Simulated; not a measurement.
# Mn2Br6Pb2, PBE: a self-consistent calculation at fixed positions

Program: an electronic-structure code (development build), plane waves with its own PAW datasets. The cell is a known structure type with other elements put in, then strained and with its atoms displaced. It was generated, and needn't be a real material.

## Input

Lengths are in Å, energies in eV and positions fractional. Keys for the starting density, mixing and convergence are left out.

```yaml
crystal:
  lattice:
    - [4.029658, 6.303697, -0.10011]
    - [-3.712619, 6.120655, 0.010947]
    - [-0.095036, -0.044052, 6.202605]
  atoms:
    - { symbol: Mn, position: [0.998792, 0.999191, 0.98291] }
    - { symbol: Mn, position: [0.016047, 0.011172, 0.461661] }
    - { symbol: Br, position: [0.153396, 0.167069, 0.269179] }
    - { symbol: Br, position: [0.846074, 0.303888, 0.756339] }
    - { symbol: Br, position: [0.696576, 0.13648, 0.278003] }
    - { symbol: Br, position: [0.841426, 0.808158, 0.71516] }
    - { symbol: Br, position: [0.14231, 0.718906, 0.262875] }
    - { symbol: Br, position: [0.320862, 0.850883, 0.753608] }
    - { symbol: Pb, position: [0.359212, 0.295017, 0.73352] }
    - { symbol: Pb, position: [0.696769, 0.670949, 0.241881] }
kpoints:
  mp_grid: { grid: [3, 3, 3], shift: [0.5, 0.5, 0.0] }
magnetization:
  spin_polarized: false
scf:
  occupations: { method: fermi_dirac }
  lower_state_search: "off"
hamiltonian:
  pseudopotentials: { kind: paw }
  xc: pbe
basis:
  ecutwfc: 420
```

## Result

- Free energy: -48309.9324 eV per cell, -4830.9932 eV per atom (its zero depends on the PAW datasets)
- Energy extrapolated to zero smearing: -48309.7123 eV per cell
- Valence electrons: 100
- k-points at the start of the run: 14
- Spin: not polarised

Electrons near each atom are the smooth valence density's integral over a sphere (radii in Å: Mn 1.40, Br 1.40, Pb 1.40). The spheres may overlap, only waves up to 11 Å⁻¹ are summed, and the values aren't ionic charges.

| Atom | Electrons |
|---|---|
| Mn 1 | 14.32 |
| Mn 2 | 14.81 |
| Br 3 | 6.21 |
| Br 4 | 6.11 |
| Br 5 | 6.08 |
| Br 6 | 6.02 |
| Br 7 | 6.20 |
| Br 8 | 6.03 |
| Pb 9 | 11.73 |
| Pb 10 | 11.73 |

Long-wave Fourier components of the smooth valence density, as its integral over the cell times exp(-iG·r), in electrons:

| h k l | d, Å | Re | Im |
|---|---|---|---|
| 1 0 0 | 6.712 | 25.1 | 1.38 |
| 0 1 0 | 6.424 | 27.5 | -0.94 |
| 1 1 0 | 6.206 | 19.2 | -2.00 |
| 0 0 1 | 6.200 | -3.32 | -1.78 |
| 1 0 -1 | 4.630 | -10.3 | 7.52 |
| 0 1 1 | 4.500 | 10.8 | 0.84 |
| 1 0 1 | 4.482 | 10.3 | -3.82 |
| 0 1 -1 | 4.423 | -12.3 | 3.28 |
| 1 1 -1 | 4.416 | 9.55 | 0.99 |
| 1 1 1 | 4.358 | -7.41 | -2.11 |
| 1 -1 0 | 3.866 | 33.7 | -6.03 |
| 2 1 0 | 3.724 | 32.1 | -7.52 |
| 1 2 0 | 3.576 | 32.2 | -2.31 |
| 2 0 0 | 3.356 | 4.52 | 1.27 |

This state isn't known to be the ground state.
